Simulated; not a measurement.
# S10Si2, PBE: a self-consistent calculation at fixed positions

Program: an electronic-structure code (development build), plane waves with its own PAW datasets. The cell is a known structure type with other elements put in, then strained and with its atoms displaced. It was generated, and needn't be a real material.

## Input

Lengths are in Å, energies in eV and positions fractional. Keys for the starting density, mixing and convergence are left out.

```yaml
crystal:
  lattice:
    - [3.473511, -0.027254, 0.020567]
    - [1.786446, -6.319101, -0.028092]
    - [-0.071052, -0.072714, -12.101329]
  atoms:
    - { symbol: S, position: [0.696266, 0.655274, 0.745327] }
    - { symbol: S, position: [0.33842, 0.369287, 0.232656] }
    - { symbol: S, position: [0.204378, 0.611434, 0.545973] }
    - { symbol: S, position: [0.821782, 0.438525, 0.08669] }
    - { symbol: S, position: [0.837267, 0.413792, 0.42899] }
    - { symbol: S, position: [0.195179, 0.600478, 0.935471] }
    - { symbol: Si, position: [0.262291, 0.413245, 0.735458] }
    - { symbol: Si, position: [0.647878, 0.652285, 0.252059] }
    - { symbol: S, position: [0.926671, 0.150777, 0.8564] }
    - { symbol: S, position: [0.057438, 0.878516, 0.354066] }
    - { symbol: S, position: [0.090405, 0.856389, 0.162517] }
    - { symbol: S, position: [0.876554, 0.109572, 0.646609] }
kpoints:
  mp_grid: { grid: [5, 3, 2], shift: [0.0, 0.5, 0.0] }
magnetization:
  spin_polarized: false
scf:
  occupations: { method: fermi_dirac }
  lower_state_search: "off"
hamiltonian:
  pseudopotentials: { kind: paw }
  xc: pbe
basis:
  ecutwfc: 420
```

## Result

- Free energy: -10285.9185 eV per cell, -857.1599 eV per atom (its zero depends on the PAW datasets)
- Energy extrapolated to zero smearing: -10285.8228 eV per cell
- Valence electrons: 68
- k-points at the start of the run: 16
- Spin: not polarised

Electrons near each atom are the smooth valence density's integral over a sphere (radii in Å: S 1.32, Si 1.40). The spheres may overlap, only waves up to 11 Å⁻¹ are summed, and the values aren't ionic charges.

| Atom | Electrons |
|---|---|
| S 1 | 5.24 |
| S 2 | 5.20 |
| S 3 | 4.97 |
| S 4 | 5.07 |
| S 5 | 4.96 |
| S 6 | 4.95 |
| Si 7 | 3.15 |
| Si 8 | 3.37 |
| S 9 | 4.92 |
| S 10 | 5.14 |
| S 11 | 5.26 |
| S 12 | 4.93 |

Long-wave Fourier components of the smooth valence density, as its integral over the cell times exp(-iG·r), in electrons:

| h k l | d, Å | Re | Im |
|---|---|---|---|
| 0 0 1 | 12.100 | -0.79 | -1.86 |
| 0 1 0 | 6.304 | -13.3 | 3.17 |
| 0 0 2 | 6.050 | -8.37 | -0.94 |
| 0 1 1 | 5.619 | 2.25 | 0.50 |
| 0 1 -1 | 5.563 | -4.65 | -1.76 |
| 0 1 2 | 4.392 | -3.95 | 0.82 |
| 0 1 -2 | 4.339 | -4.13 | -0.81 |
| 0 0 3 | 4.033 | -2.62 | 0.22 |
| 0 1 3 | 3.417 | 2.25 | 2.60 |
| 0 1 -3 | 3.379 | 2.44 | -1.22 |
| 1 1 0 | 3.362 | 9.50 | 1.08 |
| 1 0 0 | 3.335 | 11.3 | 0.31 |
| 1 1 -1 | 3.246 | -1.75 | -0.06 |
| 1 1 1 | 3.232 | 0.20 | -1.33 |

This state isn't known to be the ground state.
